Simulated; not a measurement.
# Rh4Tm2, RPBE: a self-consistent calculation at fixed positions

Program: an electronic-structure code (development build), plane waves with its own PAW datasets. The cell matches entry 1523512 of the Crystallography Open Database, at 0.973 times its volume per atom.

## Input

Lengths are in Å, energies in eV and positions fractional. Keys for the starting density, mixing and convergence are left out.

```yaml
crystal:
  lattice:
    - [0.0, 3.674673, 3.674673]
    - [3.674673, 0.0, 3.674673]
    - [3.674673, 3.674673, 0.0]
  atoms:
    - { symbol: Rh, position: [0.625, 0.625, 0.625] }
    - { symbol: Rh, position: [0.125, 0.625, 0.625] }
    - { symbol: Rh, position: [0.625, 0.625, 0.125] }
    - { symbol: Rh, position: [0.625, 0.125, 0.625] }
    - { symbol: Tm, position: [0.0, 0.0, 0.0] }
    - { symbol: Tm, position: [0.25, 0.25, 0.25] }
kpoints:
  mp_grid: { grid: [4, 4, 4], shift: [0.0, 0.0, 0.0] }
magnetization:
  spin_polarized: false
scf:
  occupations: { method: fermi_dirac }
  lower_state_search: "off"
hamiltonian:
  pseudopotentials: { kind: paw }
  xc: rpbe
basis:
  ecutwfc: 420
```

## Result

- Free energy: -51491.0042 eV per cell, -8581.8340 eV per atom (its zero depends on the PAW datasets)
- Energy extrapolated to zero smearing: -51490.5665 eV per cell
- Valence electrons: 114
- k-points at the start of the run: 8
- Spin: not polarised

Electrons near each atom are the smooth valence density's integral over a sphere (radii in Å: Rh 1.40, Tm 1.40). The spheres may overlap, only waves up to 11 Å⁻¹ are summed, and the values aren't ionic charges.

| Atom | Electrons |
|---|---|
| Rh 1 | 16.54 |
| Rh 2 | 16.54 |
| Rh 3 | 16.54 |
| Rh 4 | 16.54 |
| Tm 5 | 21.01 |
| Tm 6 | 21.01 |

Long-wave Fourier components of the smooth valence density, as its integral over the cell times exp(-iG·r), in electrons:

| h k l | d, Å | Re | Im |
|---|---|---|---|
| 0 0 1 | 4.243 | -0.32 | 0.32 |
| 0 1 0 | 4.243 | -0.32 | 0.32 |
| 1 0 0 | 4.243 | -0.32 | 0.32 |
| 1 1 1 | 4.243 | -0.32 | -0.32 |
| 1 2 1 | 2.598 | 28.6 | 0.00 |
| 2 1 1 | 2.598 | 28.6 | 0.00 |
| 0 1 -1 | 2.598 | 28.6 | 0.00 |
| 1 0 -1 | 2.598 | 28.6 | 0.00 |
| 1 1 2 | 2.598 | 28.6 | 0.00 |
| 1 -1 0 | 2.598 | 28.6 | 0.00 |
| 0 1 2 | 2.216 | 23.7 | 23.7 |
| 0 2 1 | 2.216 | 23.7 | 23.7 |
| 1 0 2 | 2.216 | 23.7 | 23.7 |
| 1 1 -1 | 2.216 | 23.7 | -23.7 |

This state isn't known to be the ground state.
